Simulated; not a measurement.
# CoMn, LDA: a self-consistent calculation at fixed positions

Program: an electronic-structure code (development build), plane waves with its own PAW datasets. The cell is a known structure type with other elements put in, at an estimated volume. It was generated, and needn't be a real material.

## Input

Lengths are in Å, energies in eV and positions fractional. Keys for the starting density, mixing and convergence are left out.

```yaml
crystal:
  lattice:
    - [2.94602238, 0.0, 0.0]
    - [0.0, 2.94602238, 0.0]
    - [0.0, 0.0, 2.94602238]
  atoms:
    - { symbol: Co, position: [0.0, 0.0, 0.0], spin: 2.36, spin_axis: [0.0, 0.0, 1.0] }
    - { symbol: Mn, position: [0.5, 0.5, 0.5], spin: 3.53, spin_axis: [0.80879, 0.0, 0.5881] }
kpoints:
  mp_grid: { grid: [6, 6, 6], shift: [0.5, 0.5, 0.5] }
magnetization:
  noncollinear: true
  spin_orbit: false
scf:
  occupations: { method: methfessel_paxton, width: 0.101 }
hamiltonian:
  pseudopotentials: { kind: paw }
  xc: lda
basis:
  ecutwfc: 420
```

## Result

The moments were held by a constraint that the input above leaves out: spin_locking {"lock_directions": true}.

- Free energy: -8903.2874 eV per cell, -4451.6437 eV per atom (its zero depends on the PAW datasets)
- Energy extrapolated to zero smearing: -8903.2863 eV per cell
- Valence electrons: 32
- k-points at the start of the run: 10
- Spin: spinor wavefunctions
- Total spin moment of the cell: about (2.5, 0.0, 3.0) μB

Electrons near each atom are the smooth valence density's integral over a sphere (radii in Å: Co 1.39, Mn 1.40). The spheres may overlap, only waves up to 11 Å⁻¹ are summed, and the values aren't ionic charges. The spin moments are the program's own, under a smooth weight round each atom that overlaps its neighbours', so an atom can show some of a neighbour's spin and they needn't add up to the total.

| Atom | Electrons | Spin moment (x, y, z), μB |
|---|---|---|
| Co 1 | 16.77 | 0.07, 0.00, 1.23 |
| Mn 2 | 14.66 | 2.30, 0.00, 1.68 |

Long-wave Fourier components of the smooth valence density, as its integral over the cell times exp(-iG·r), in electrons:

| h k l | d, Å | Re | Im |
|---|---|---|---|
| 0 0 1 | 2.946 | 2.21 | 0.00 |
| 0 1 0 | 2.946 | 2.21 | 0.00 |
| 1 0 0 | 2.946 | 2.21 | 0.00 |
| 0 1 1 | 2.083 | 17.6 | 0.00 |
| 0 1 -1 | 2.083 | 17.6 | 0.00 |
| 1 0 1 | 2.083 | 17.6 | 0.00 |
| 1 0 -1 | 2.083 | 17.6 | 0.00 |
| 1 1 0 | 2.083 | 17.6 | 0.00 |
| 1 -1 0 | 2.083 | 17.6 | 0.00 |
| 1 1 1 | 1.701 | 1.94 | 0.00 |
| 1 1 -1 | 1.701 | 1.94 | 0.00 |
| 1 -1 1 | 1.701 | 1.94 | 0.00 |
| 1 -1 -1 | 1.701 | 1.94 | 0.00 |
| 0 0 2 | 1.473 | 11.9 | 0.00 |
